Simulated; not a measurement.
# CaRe2, LDA: a self-consistent calculation at fixed positions

Program: an electronic-structure code (development build), plane waves with its own PAW datasets. The cell is a known structure type with other elements put in, at an estimated volume. It was generated, and needn't be a real material.

## Input

Lengths are in Å, energies in eV and positions fractional. Keys for the starting density, mixing and convergence are left out.

```yaml
crystal:
  lattice:
    - [0.0, 2.91081362, 2.91081362]
    - [2.91081362, 0.0, 2.91081362]
    - [2.91081362, 2.91081362, 0.0]
  atoms:
    - { symbol: Ca, position: [0.0, 0.0, 0.0] }
    - { symbol: Re, position: [0.25, 0.25, 0.25], spin: 2, spin_axis: [1.0, 0.0, 0.0] }
    - { symbol: Re, position: [0.75, 0.75, 0.75], spin: 2, spin_axis: [1.0, 0.0, 0.0] }
kpoints:
  mp_grid: { grid: [5, 5, 5], shift: [0.0, 0.0, 0.0] }
magnetization:
  noncollinear: true
  spin_orbit: false
  spin_spiral: { q: [0.0, 0.0, 0.0] }
scf:
  occupations: { method: fermi_dirac }
hamiltonian:
  pseudopotentials: { kind: paw }
  xc: lda
basis:
  ecutwfc: 420
```

## Result

- Free energy: -22979.7731 eV per cell, -7659.9244 eV per atom (its zero depends on the PAW datasets)
- Energy extrapolated to zero smearing: -22979.7051 eV per cell
- Valence electrons: 40
- k-points at the start of the run: 10
- Spin: spinor wavefunctions, with every site's spin moment under 0.01 μB

Electrons near each atom are the smooth valence density's integral over a sphere (radii in Å: Ca 1.40, Re 1.40). The spheres may overlap, only waves up to 11 Å⁻¹ are summed, and the values aren't ionic charges.

| Atom | Electrons |
|---|---|
| Ca 1 | 10.03 |
| Re 2 | 13.79 |
| Re 3 | 13.79 |

Long-wave Fourier components of the smooth valence density, as its integral over the cell times exp(-iG·r), in electrons:

| h k l | d, Å | Re | Im |
|---|---|---|---|
| 0 0 1 | 3.361 | 6.27 | 0.00 |
| 0 1 0 | 3.361 | 6.27 | 0.00 |
| 1 0 0 | 3.361 | 6.27 | 0.00 |
| 1 1 1 | 3.361 | 6.27 | 0.00 |
| 0 1 1 | 2.911 | -10.3 | 0.00 |
| 1 0 1 | 2.911 | -10.3 | 0.00 |
| 1 1 0 | 2.911 | -10.3 | 0.00 |
| 1 2 1 | 2.058 | 13.4 | 0.00 |
| 2 1 1 | 2.058 | 13.4 | 0.00 |
| 0 1 -1 | 2.058 | 13.4 | 0.00 |
| 1 0 -1 | 2.058 | 13.4 | 0.00 |
| 1 1 2 | 2.058 | 13.4 | 0.00 |
| 1 -1 0 | 2.058 | 13.4 | 0.00 |
| 0 1 2 | 1.755 | 2.79 | 0.00 |

This state isn't known to be the ground state.
